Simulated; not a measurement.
# S4Cl4Zn6, r2SCAN: a self-consistent calculation at fixed positions

Program: an electronic-structure code (development build), plane waves with its own PAW datasets. The cell is a known structure type with other elements put in, at an estimated volume, with no exact symmetry. It was generated, and needn't be a real material.

## Input

Lengths are in Å, energies in eV and positions fractional. Keys for the starting density, mixing and convergence are left out.

```yaml
crystal:
  lattice:
    - [-4.16189442, 4.15688829, 4.17410156]
    - [4.12469244, -4.14100746, 4.12101776]
    - [4.18798769, 4.16709973, -4.15822073]
  atoms:
    - { symbol: S, position: [0.562619, 0.567398, 0.580821] }
    - { symbol: S, position: [0.487533, 0.987461, 0.955851] }
    - { symbol: S, position: [0.947372, 0.492644, 0.00642] }
    - { symbol: S, position: [0.992115, 0.948643, 0.500094] }
    - { symbol: Cl, position: [0.030976, 0.036439, 0.038931] }
    - { symbol: Cl, position: [0.493894, 0.992316, 0.481929] }
    - { symbol: Cl, position: [0.461093, 0.501136, 0.0004] }
    - { symbol: Cl, position: [0.007121, 0.479052, 0.510814] }
    - { symbol: Zn, position: [0.241538, 0.547105, 0.30162] }
    - { symbol: Zn, position: [0.736203, 0.923185, 0.185792] }
    - { symbol: Zn, position: [0.303558, 0.246265, 0.557242] }
    - { symbol: Zn, position: [0.198795, 0.756515, 0.952078] }
    - { symbol: Zn, position: [0.563719, 0.292453, 0.262587] }
    - { symbol: Zn, position: [0.962045, 0.229846, 0.7678] }
kpoints:
  mp_grid: { grid: [3, 3, 3], shift: [0.0, 0.5, 0.5] }
magnetization:
  spin_polarized: false
scf:
  occupations: { method: methfessel_paxton, width: 0.1992 }
  lower_state_search: "off"
hamiltonian:
  pseudopotentials: { kind: paw }
  xc: r2scan
basis:
  ecutwfc: 500
```

## Result

- Free energy: -27924.0361 eV per cell, -1994.5740 eV per atom (its zero depends on the PAW datasets)
- Energy extrapolated to zero smearing: -27924.0361 eV per cell
- Valence electrons: 124
- k-points at the start of the run: 14
- Spin: not polarised

Electrons near each atom are the smooth valence density's integral over a sphere (radii in Å: S 1.32, Cl 1.28, Zn 1.40). The spheres may overlap, only waves up to 11 Å⁻¹ are summed, and the values aren't ionic charges.

| Atom | Electrons |
|---|---|
| S 1 | 5.26 |
| S 2 | 5.44 |
| S 3 | 5.44 |
| S 4 | 5.34 |
| Cl 5 | 6.22 |
| Cl 6 | 6.22 |
| Cl 7 | 6.24 |
| Cl 8 | 6.22 |
| Zn 9 | 11.12 |
| Zn 10 | 11.20 |
| Zn 11 | 11.13 |
| Zn 12 | 11.24 |
| Zn 13 | 11.04 |
| Zn 14 | 11.22 |

Long-wave Fourier components of the smooth valence density, as its integral over the cell times exp(-iG·r), in electrons:

| h k l | d, Å | Re | Im |
|---|---|---|---|
| 0 0 1 | 5.900 | 1.57 | -11.2 |
| 1 0 -1 | 5.898 | -0.02 | -11.5 |
| 1 0 0 | 5.887 | 0.21 | -13.2 |
| 0 1 -1 | 5.864 | -0.79 | 14.5 |
| 1 -1 0 | 5.863 | -2.17 | 12.5 |
| 0 1 0 | 5.845 | -1.43 | -10.8 |
| 1 -1 1 | 4.162 | -10.5 | 3.14 |
| 1 -1 -1 | 4.156 | -10.2 | 2.24 |
| 1 1 -1 | 4.147 | -12.1 | -1.67 |
| 1 0 -2 | 3.408 | -9.37 | -20.5 |
| 0 1 -2 | 3.403 | 9.14 | 20.3 |
| 1 0 1 | 3.402 | 11.7 | 18.4 |
| 2 0 -1 | 3.401 | 11.5 | -19.4 |
| 1 1 -2 | 3.399 | -7.30 | -21.1 |

This state isn't known to be the ground state.
